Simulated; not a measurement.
# Er3In3Rh3, PBE: a self-consistent calculation at fixed positions

Program: an electronic-structure code (development build), plane waves with its own PAW datasets. The cell is strained, with displaced atoms. It was generated, and needn't be a real material.

## Input

Lengths are in Å, energies in eV and positions fractional. Keys for the starting density, mixing and convergence are left out.

```yaml
crystal:
  lattice:
    - [7.575788, 0.013005, 0.065021]
    - [-3.776631, 6.482674, -0.001198]
    - [0.033439, 0.018595, 3.904821]
  atoms:
    - { symbol: Er, position: [0.585814, 0.005113, 0.51511] }
    - { symbol: Er, position: [0.415807, 0.429038, 0.515219] }
    - { symbol: Er, position: [0.978442, 0.568756, 0.509861] }
    - { symbol: In, position: [0.231864, 0.005119, 0.013536] }
    - { symbol: In, position: [0.741636, 0.737519, 0.996094] }
    - { symbol: In, position: [0.005932, 0.261019, 0.049897] }
    - { symbol: Rh, position: [0.996362, 0.999999, 0.524513] }
    - { symbol: Rh, position: [0.331934, 0.673797, 0.974286] }
    - { symbol: Rh, position: [0.677693, 0.32843, 0.003024] }
kpoints:
  mp_grid: { grid: [3, 3, 5], shift: [0.0, 0.0, 0.5] }
magnetization:
  spin_polarized: false
scf:
  occupations: { method: fermi_dirac }
  lower_state_search: "off"
hamiltonian:
  pseudopotentials: { kind: paw }
  xc: pbe
basis:
  ecutwfc: 420
```

## Result

- Free energy: -72265.9687 eV per cell, -8029.5521 eV per atom (its zero depends on the PAW datasets)
- Energy extrapolated to zero smearing: -72265.1103 eV per cell
- Valence electrons: 156
- k-points at the start of the run: 23
- Spin: not polarised

Electrons near each atom are the smooth valence density's integral over a sphere (radii in Å: Er 1.40, In 1.40, Rh 1.40). The spheres may overlap, only waves up to 11 Å⁻¹ are summed, and the values aren't ionic charges.

| Atom | Electrons |
|---|---|
| Er 1 | 20.02 |
| Er 2 | 20.02 |
| Er 3 | 20.05 |
| In 4 | 11.60 |
| In 5 | 11.61 |
| In 6 | 11.64 |
| Rh 7 | 16.39 |
| Rh 8 | 16.23 |
| Rh 9 | 16.28 |

Long-wave Fourier components of the smooth valence density, as its integral over the cell times exp(-iG·r), in electrons:

| h k l | d, Å | Re | Im |
|---|---|---|---|
| 1 0 0 | 6.552 | -1.33 | 3.27 |
| 1 -1 0 | 6.533 | -3.60 | 1.20 |
| 0 1 0 | 6.489 | -5.35 | -1.15 |
| 0 0 1 | 3.904 | -10.2 | 4.67 |
| 2 -1 0 | 3.788 | 11.0 | -19.6 |
| 1 1 0 | 3.762 | 8.34 | 7.65 |
| 1 -2 0 | 3.751 | 8.23 | 8.44 |
| 1 0 1 | 3.383 | -2.18 | -5.54 |
| 1 -1 1 | 3.366 | -4.64 | -0.58 |
| 0 1 1 | 3.360 | -7.27 | 0.50 |
| 1 -1 -1 | 3.337 | -4.08 | -1.50 |
| 0 1 -1 | 3.331 | 1.50 | 0.98 |
| 1 0 -1 | 3.325 | -3.47 | 1.02 |
| 2 0 0 | 3.276 | 20.1 | 1.99 |

This state isn't known to be the ground state.
